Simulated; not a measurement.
# Sc2In2Ag4CsHgCl3, a composed functional: a self-consistent calculation at fixed positions

Program: an electronic-structure code (development build), plane waves with its own PAW datasets. The cell is a stack of two films. It was generated, and needn't be a real material.

## Input

Lengths are in Å, energies in eV and positions fractional. Keys for the starting density, mixing and convergence are left out.

```yaml
crystal:
  lattice:
    - [5.230199, -5.0e-05, -5.6e-05]
    - [5.0e-05, -5.229605, 4.0e-06]
    - [-0.000139, -1.1e-05, 13.024308]
  atoms:
    - { symbol: Sc, position: [0.997894, 0.432984, 0.065892] }
    - { symbol: Sc, position: [0.503003, 0.989607, 0.294764] }
    - { symbol: In, position: [0.564966, 0.000401, 0.081944] }
    - { symbol: In, position: [0.971371, 0.509015, 0.272526] }
    - { symbol: Ag, position: [0.522784, 0.468715, 0.152718] }
    - { symbol: Ag, position: [0.031884, 0.041927, 0.409748] }
    - { symbol: Ag, position: [0.079889, 0.023025, 0.173072] }
    - { symbol: Ag, position: [0.520008, 0.499872, 0.384141] }
    - { symbol: Cs, position: [0.467058, 0.264169, 0.857036] }
    - { symbol: Hg, position: [0.099577, 0.776673, 0.612077] }
    - { symbol: Cl, position: [0.022903, 0.783487, 0.829278] }
    - { symbol: Cl, position: [0.113, 0.25824, 0.608863] }
    - { symbol: Cl, position: [0.543893, 0.801951, 0.60922] }
kpoints:
  mp_grid: { grid: [4, 4, 2], shift: [0.0, 0.0, 0.0] }
magnetization:
  spin_polarized: false
scf:
  occupations: { method: fermi_dirac, width: 0.0244 }
  lower_state_search: "off"
hamiltonian:
  pseudopotentials: { kind: paw }
  xc: { exchange: r2scan, correlation: pbesol }
basis:
  ecutwfc: 500
```

## Result

- Free energy: -68779.9956 eV per cell, -5290.7689 eV per atom (its zero depends on the PAW datasets)
- Energy extrapolated to zero smearing: -68779.9887 eV per cell
- Valence electrons: 174
- k-points at the start of the run: 20
- Spin: not polarised

Electrons near each atom are the smooth valence density's integral over a sphere (radii in Å: Sc 1.40, In 1.40, Ag 1.40, Cs 1.40, Hg 1.40, Cl 1.28). The spheres may overlap, only waves up to 11 Å⁻¹ are summed, and the values aren't ionic charges.

| Atom | Electrons |
|---|---|
| Sc 1 | 9.47 |
| Sc 2 | 9.43 |
| In 3 | 11.58 |
| In 4 | 11.51 |
| Ag 5 | 18.21 |
| Ag 6 | 17.95 |
| Ag 7 | 18.21 |
| Ag 8 | 18.01 |
| Cs 9 | 6.70 |
| Hg 10 | 18.55 |
| Cl 11 | 6.20 |
| Cl 12 | 6.24 |
| Cl 13 | 6.28 |

Long-wave Fourier components of the smooth valence density, as its integral over the cell times exp(-iG·r), in electrons:

| h k l | d, Å | Re | Im |
|---|---|---|---|
| 0 0 1 | 13.024 | -11.2 | -53.2 |
| 0 0 2 | 6.512 | -12.8 | -24.1 |
| 1 0 0 | 5.230 | 10.9 | -14.3 |
| 0 1 0 | 5.230 | 5.38 | 3.64 |
| 1 0 -1 | 4.854 | -21.5 | -0.19 |
| 1 0 1 | 4.853 | -5.98 | 20.5 |
| 0 1 1 | 4.853 | -22.4 | -11.0 |
| 0 1 -1 | 4.853 | 13.3 | -20.3 |
| 0 0 3 | 4.341 | -3.54 | -8.99 |
| 1 0 -2 | 4.078 | 9.92 | 11.1 |
| 1 0 2 | 4.078 | -8.69 | -8.18 |
| 0 1 2 | 4.078 | 15.0 | -6.46 |
| 0 1 -2 | 4.078 | -7.18 | 3.16 |
| 1 1 0 | 3.698 | 27.9 | -5.49 |

This state isn't known to be the ground state.
